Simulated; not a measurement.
# Ba2Al2Ge2H2, r2SCAN: a self-consistent calculation at fixed positions

Program: an electronic-structure code (development build), plane waves with its own PAW datasets. The cell is a known structure type with other elements put in, at an estimated volume, with no exact symmetry. It was generated, and needn't be a real material.

## Input

Lengths are in Å, energies in eV and positions fractional. Keys for the starting density, mixing and convergence are left out.

```yaml
crystal:
  lattice:
    - [2.13603741, 3.70048933, -5.04660967]
    - [-2.26062132, 3.94526469, 0.12468808]
    - [2.04303817, 3.99248947, 5.2185185]
  atoms:
    - { symbol: Ba, position: [0.006864, 0.991273, 0.996866] }
    - { symbol: Ba, position: [0.512523, 0.971218, 0.519015] }
    - { symbol: Al, position: [0.064726, 0.6748, 0.601715] }
    - { symbol: Al, position: [0.57512, 0.667994, 0.109378] }
    - { symbol: Ge, position: [0.430899, 0.371532, 0.881852] }
    - { symbol: Ge, position: [0.944922, 0.315897, 0.398047] }
    - { symbol: H, position: [0.391716, 0.658735, 0.271926] }
    - { symbol: H, position: [0.894173, 0.652497, 0.772214] }
kpoints:
  mp_grid: { grid: [3, 5, 3], shift: [0.5, 0.5, 0.0] }
magnetization:
  spin_polarized: false
scf:
  occupations: { method: methfessel_paxton, width: 0.0106 }
  lower_state_search: "off"
hamiltonian:
  pseudopotentials: { kind: paw }
  xc: r2scan
basis:
  ecutwfc: 500
```

## Result

- Free energy: -21652.1180 eV per cell, -2706.5147 eV per atom (its zero depends on the PAW datasets)
- Energy extrapolated to zero smearing: -21652.1180 eV per cell
- Valence electrons: 56
- k-points at the start of the run: 23
- Spin: not polarised

Electrons near each atom are the smooth valence density's integral over a sphere (radii in Å: Ba 1.40, Al 1.40, Ge 1.40, H 0.66). The spheres may overlap, only waves up to 11 Å⁻¹ are summed, and the values aren't ionic charges.

| Atom | Electrons |
|---|---|
| Ba 1 | 7.38 |
| Ba 2 | 7.40 |
| Al 3 | 2.16 |
| Al 4 | 2.07 |
| Ge 5 | 13.03 |
| Ge 6 | 13.05 |
| H 7 | 0.69 |
| H 8 | 0.70 |

Long-wave Fourier components of the smooth valence density, as its integral over the cell times exp(-iG·r), in electrons:

| h k l | d, Å | Re | Im |
|---|---|---|---|
| 0 0 1 | 6.063 | -0.83 | 1.94 |
| 1 0 0 | 5.992 | 0.48 | -0.68 |
| 1 0 -1 | 5.126 | -12.1 | 5.07 |
| 0 1 1 | 4.242 | -2.83 | -0.25 |
| 1 1 0 | 4.068 | 2.90 | -1.09 |
| 1 1 1 | 3.889 | -2.50 | 16.4 |
| 0 1 0 | 3.867 | -4.33 | -13.8 |
| 1 0 1 | 3.725 | -2.59 | -17.1 |
| 0 1 2 | 3.183 | 23.4 | -14.7 |
| 1 -1 -1 | 3.151 | 11.7 | -19.1 |
| 1 0 -2 | 3.121 | 1.00 | -0.25 |
| 2 0 -1 | 3.092 | -0.11 | 0.40 |
| 0 0 2 | 3.031 | 9.18 | 17.9 |
| 1 1 -1 | 3.027 | 22.7 | 13.6 |

This state isn't known to be the ground state.
